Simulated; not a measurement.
# Zn4Se4, a composed functional: a self-consistent calculation at fixed positions

Program: an electronic-structure code (development build), plane waves with its own PAW datasets. The cell is a slab in vacuum. It was generated, and needn't be a real material.

## Input

Lengths are in Å, energies in eV and positions fractional. Keys for the starting density, mixing and convergence are left out.

```yaml
crystal:
  lattice:
    - [3.871826, 0.0, 0.0]
    - [0.233748, 5.248066, 0.0]
    - [0.0, 0.0, 19.301256]
  atoms:
    - { symbol: Zn, position: [0.724726, 0.234327, 0.062675] }
    - { symbol: Zn, position: [0.235241, 0.700397, 0.146349] }
    - { symbol: Zn, position: [0.696096, 0.216321, 0.236116] }
    - { symbol: Zn, position: [0.249507, 0.723836, 0.345125] }
    - { symbol: Se, position: [0.709845, 0.771347, 0.040991] }
    - { symbol: Se, position: [0.189986, 0.217017, 0.146648] }
    - { symbol: Se, position: [0.664298, 0.742123, 0.249509] }
    - { symbol: Se, position: [0.155175, 0.197937, 0.346552] }
kpoints:
  mp_grid: { grid: [5, 4, 1], shift: [0.5, 0.0, 0.0] }
magnetization:
  spin_polarized: false
scf:
  occupations: { method: fermi_dirac, width: 0.0385 }
  lower_state_search: "off"
hamiltonian:
  pseudopotentials: { kind: paw }
  xc: { exchange: { rpw86: 0.53, b88: 0.47 }, correlation: pbe }
basis:
  ecutwfc: 420
```

## Result

- Free energy: -35325.5373 eV per cell, -4415.6922 eV per atom (its zero depends on the PAW datasets)
- Energy extrapolated to zero smearing: -35325.5286 eV per cell
- Valence electrons: 112
- k-points at the start of the run: 11
- Spin: not polarised

Electrons near each atom are the smooth valence density's integral over a sphere (radii in Å: Zn 1.40, Se 1.40). The spheres may overlap, only waves up to 11 Å⁻¹ are summed, and the values aren't ionic charges.

| Atom | Electrons |
|---|---|
| Zn 1 | 11.10 |
| Zn 2 | 11.07 |
| Zn 3 | 11.13 |
| Zn 4 | 11.01 |
| Se 5 | 14.90 |
| Se 6 | 15.19 |
| Se 7 | 15.08 |
| Se 8 | 14.87 |

Long-wave Fourier components of the smooth valence density, as its integral over the cell times exp(-iG·r), in electrons:

| h k l | d, Å | Re | Im |
|---|---|---|---|
| 0 0 1 | 19.301 | 28.4 | -81.0 |
| 0 0 2 | 9.651 | -21.9 | -18.5 |
| 0 0 3 | 6.434 | 12.7 | -10.5 |
| 0 1 0 | 5.248 | 6.87 | 0.57 |
| 0 1 1 | 5.064 | -0.96 | -1.61 |
| 0 1 -1 | 5.064 | 3.16 | 7.08 |
| 0 0 4 | 4.825 | -7.96 | -21.8 |
| 0 1 2 | 4.610 | -2.66 | 3.61 |
| 0 1 -2 | 4.610 | 2.73 | 1.79 |
| 0 1 3 | 4.067 | -1.98 | 7.12 |
| 0 1 -3 | 4.067 | 9.68 | 9.77 |
| 1 0 0 | 3.868 | -1.63 | 0.24 |
| 0 0 5 | 3.860 | -1.36 | 1.77 |
| 1 0 1 | 3.793 | -12.0 | 20.1 |

This state isn't known to be the ground state.
